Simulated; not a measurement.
# Mo2N2, PBE: a self-consistent calculation at fixed positions

Program: an electronic-structure code (development build), plane waves with its own PAW datasets. The cell is a known structure type with other elements put in, at an estimated volume. It was generated, and needn't be a real material.

## Input

Lengths are in Å, energies in eV and positions fractional. Keys for the starting density, mixing and convergence are left out.

```yaml
crystal:
  lattice:
    - [4.42732192, 2.21366096, 2.21366096]
    - [2.21366096, 4.42732192, 2.21366096]
    - [2.21366096, 2.21366096, 4.42732192]
  atoms:
    - { symbol: Mo, position: [0.0, 0.0, 0.0], spin: 1.06 }
    - { symbol: Mo, position: [0.5, 0.5, 0.5], spin: 1.06 }
    - { symbol: "N", position: [0.25, 0.25, 0.25] }
    - { symbol: "N", position: [0.75, 0.75, 0.75] }
kpoints:
  mp_grid: { grid: [7, 7, 7], shift: [0.0, 0.0, 0.0] }
magnetization:
  spin_polarized: true
scf:
  occupations: { method: fermi_dirac, width: 0.012 }
  lower_state_search: "off"
hamiltonian:
  pseudopotentials: { kind: paw }
  xc: pbe
basis:
  ecutwfc: 420
```

## Result

- Free energy: -10679.9531 eV per cell, -2669.9883 eV per atom (its zero depends on the PAW datasets)
- Valence electrons: 38
- Spin: collinear
- Total spin moment of the cell: about 0.2 μB

Electrons near each atom are the smooth valence density's integral over a sphere (radii in Å: Mo 1.40, N 1.02). The spheres may overlap, only waves up to 11 Å⁻¹ are summed, and the values aren't ionic charges. The spin moments are the program's own, from other spheres that don't overlap.

| Atom | Electrons | Spin moment, μB |
|---|---|---|
| Mo 1 | 12.81 | 0.08 |
| Mo 2 | 12.81 | 0.08 |
| N 3 | 4.97 | 0.01 |
| N 4 | 4.97 | 0.01 |

Long-wave Fourier components of the smooth valence density, as the integral over the cell of the density times exp(-iG·r), in electrons:

| h k l | d, Å | Re | Im |
|---|---|---|---|
| 2 2 2 | 2.556 | 6.95 | 0.00 |
| 0 1 1 | 2.556 | 6.95 | 0.00 |
| 1 0 1 | 2.556 | 6.95 | 0.00 |
| 1 1 0 | 2.556 | 6.95 | 0.00 |
| 1 1 2 | 2.214 | 15.2 | 0.00 |
| 1 2 1 | 2.214 | 15.2 | 0.00 |
| 2 1 1 | 2.214 | 15.2 | 0.00 |
| 2 3 3 | 1.565 | 7.36 | 0.00 |
| 3 2 3 | 1.565 | 7.36 | 0.00 |
| 3 3 2 | 1.565 | 7.36 | 0.00 |
| 0 1 -1 | 1.565 | 7.36 | 0.00 |
| 1 0 -1 | 1.565 | 7.36 | 0.00 |
| 1 -1 0 | 1.565 | 7.36 | 0.00 |
| 3 3 4 | 1.335 | 1.56 | 0.00 |

This state isn't known to be the ground state.
